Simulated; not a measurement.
# O4Cu2Sr2, PBE +U: a self-consistent calculation at fixed positions

Program: an electronic-structure code (development build), plane waves with its own PAW datasets. The cell matches entry 1525982 of the Crystallography Open Database, at 1.015 times its volume per atom.

## Input

Lengths are in Å, energies in eV and positions fractional. Keys for the starting density, mixing and convergence are left out.

```yaml
crystal:
  lattice:
    - [1.79512238, 8.2011764, 0.0]
    - [1.79512238, -8.2011764, 0.0]
    - [0.0, 0.0, -3.90383837]
  atoms:
    - { symbol: O, position: [0.942, 0.058, 0.75], spin: 0.0 }
    - { symbol: O, position: [0.058, 0.942, 0.25], spin: 0.0 }
    - { symbol: O, position: [0.181, 0.819, 0.75], spin: 0.0 }
    - { symbol: O, position: [0.819, 0.181, 0.25], spin: 0.0 }
    - { symbol: Cu, position: [0.062, 0.938, 0.75], spin: 1.0 }
    - { symbol: Cu, position: [0.938, 0.062, 0.25], spin: -1.0 }
    - { symbol: Sr, position: [0.32, 0.68, 0.75], spin: 0.0 }
    - { symbol: Sr, position: [0.68, 0.32, 0.25], spin: 0.0 }
kpoints:
  mp_grid: { grid: [5, 5, 5], shift: [0.5, 0.5, 0.0] }
magnetization:
  spin_polarized: true
scf:
  occupations: { method: fermi_dirac }
hamiltonian:
  pseudopotentials: { kind: paw }
  xc: pbe
  hubbard:
    projectors: all-electron-ortho-atomic
    sites: [{ species: Cu, l: d, u_eff: 2.78 }]
basis:
  ecutwfc: 420
```

## Result

- Free energy: -22610.6291 eV per cell, -2826.3286 eV per atom (its zero depends on the PAW datasets)
- Energy extrapolated to zero smearing: -22610.5971 eV per cell
- Valence electrons: 82
- k-points at the start of the run: 27
- Spin: collinear
- Total spin moment of the cell: about 0.0 μB

Electrons near each atom are the smooth valence density's integral over a sphere (radii in Å: O 0.95, Cu 1.40, Sr 1.40). The spheres may overlap, only waves up to 11 Å⁻¹ are summed, and the values aren't ionic charges. The spin moments are the program's own, from other spheres that don't overlap.

| Atom | Electrons | Spin moment, μB |
|---|---|---|
| O 1 | 5.63 | -0.01 |
| O 2 | 5.63 | 0.01 |
| O 3 | 5.67 | 0.01 |
| O 4 | 5.67 | -0.01 |
| Cu 5 | 19.08 | 0.07 |
| Cu 6 | 19.08 | -0.08 |
| Sr 7 | 8.17 | 0.00 |
| Sr 8 | 8.17 | 0.00 |

Long-wave Fourier components of the smooth valence density, as its integral over the cell times exp(-iG·r), in electrons:

| h k l | d, Å | Re | Im |
|---|---|---|---|
| 1 -1 0 | 8.201 | 15.9 | 0.00 |
| 2 -2 0 | 4.101 | -2.50 | 0.00 |
| 1 -1 1 | 3.525 | 14.1 | 0.00 |
| 1 -1 -1 | 3.525 | -14.1 | 0.00 |
| 0 1 0 | 3.507 | 37.1 | 0.00 |
| 1 0 0 | 3.507 | 37.1 | 0.00 |
| 1 -2 0 | 3.001 | 15.6 | 0.00 |
| 2 -1 0 | 3.001 | 15.6 | 0.00 |
| 2 -2 1 | 2.827 | 19.5 | 0.00 |
| 2 -2 -1 | 2.827 | -19.5 | 0.00 |
| 3 -3 0 | 2.734 | -9.54 | 0.00 |
| 0 1 1 | 2.609 | -21.9 | 0.00 |
| 0 1 -1 | 2.609 | 21.9 | 0.00 |
| 1 0 1 | 2.609 | 21.9 | 0.00 |

This state isn't known to be the ground state.
